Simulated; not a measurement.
# As2CaZn2, r2SCAN: a self-consistent calculation at fixed positions

Program: an electronic-structure code (development build), plane waves with its own PAW datasets. The cell matches entry 7221219 of the Crystallography Open Database, at 1.018 times its volume per atom.

## Input

Lengths are in Å, energies in eV and positions fractional. Keys for the starting density, mixing and convergence are left out.

```yaml
crystal:
  lattice:
    - [4.186374, 0.0, 0.0]
    - [-2.093187, 3.625509, 0.0]
    - [0.0, 0.0, 7.051053]
  atoms:
    - { symbol: As, position: [0.3333, 0.6667, 0.2583] }
    - { symbol: As, position: [0.6667, 0.3333, 0.7417] }
    - { symbol: Ca, position: [0.0, 0.0, 0.0] }
    - { symbol: Zn, position: [0.3333, 0.6667, 0.6303] }
    - { symbol: Zn, position: [0.6667, 0.3333, 0.3697] }
kpoints:
  mp_grid: { grid: [5, 5, 3], shift: [0.0, 0.0, 0.5] }
magnetization:
  spin_polarized: false
scf:
  occupations: { method: fermi_dirac }
  lower_state_search: "off"
hamiltonian:
  pseudopotentials: { kind: paw }
  xc: r2scan
basis:
  ecutwfc: 500
```

## Result

- Free energy: -18206.1479 eV per cell, -3641.2296 eV per atom (its zero depends on the PAW datasets)
- Energy extrapolated to zero smearing: -18206.1475 eV per cell
- Valence electrons: 64
- k-points at the start of the run: 24
- Spin: not polarised

Electrons near each atom are the smooth valence density's integral over a sphere (radii in Å: As 1.40, Ca 1.40, Zn 1.40). The spheres may overlap, only waves up to 11 Å⁻¹ are summed, and the values aren't ionic charges.

| Atom | Electrons |
|---|---|
| As 1 | 14.31 |
| As 2 | 14.31 |
| Ca 3 | 8.37 |
| Zn 4 | 11.26 |
| Zn 5 | 11.26 |

Long-wave Fourier components of the smooth valence density, as its integral over the cell times exp(-iG·r), in electrons:

| h k l | d, Å | Re | Im |
|---|---|---|---|
| 0 0 1 | 7.051 | -7.91 | 0.00 |
| 1 0 0 | 3.626 | -14.2 | 0.00 |
| 0 1 0 | 3.626 | -14.2 | 0.00 |
| 1 -1 0 | 3.626 | -14.2 | 0.00 |
| 0 0 2 | 3.526 | -17.1 | 0.00 |
| 1 0 1 | 3.224 | 5.12 | 0.00 |
| 1 0 -1 | 3.224 | 19.7 | 0.00 |
| 0 1 1 | 3.224 | 19.7 | 0.00 |
| 0 1 -1 | 3.224 | 5.12 | 0.00 |
| 1 -1 1 | 3.224 | 19.7 | 0.00 |
| 1 -1 -1 | 3.224 | 5.13 | 0.00 |
| 0 1 2 | 2.527 | 25.7 | 0.00 |
| 0 1 -2 | 2.527 | 2.56 | 0.00 |
| 1 0 2 | 2.527 | 2.56 | 0.00 |

This state isn't known to be the ground state.
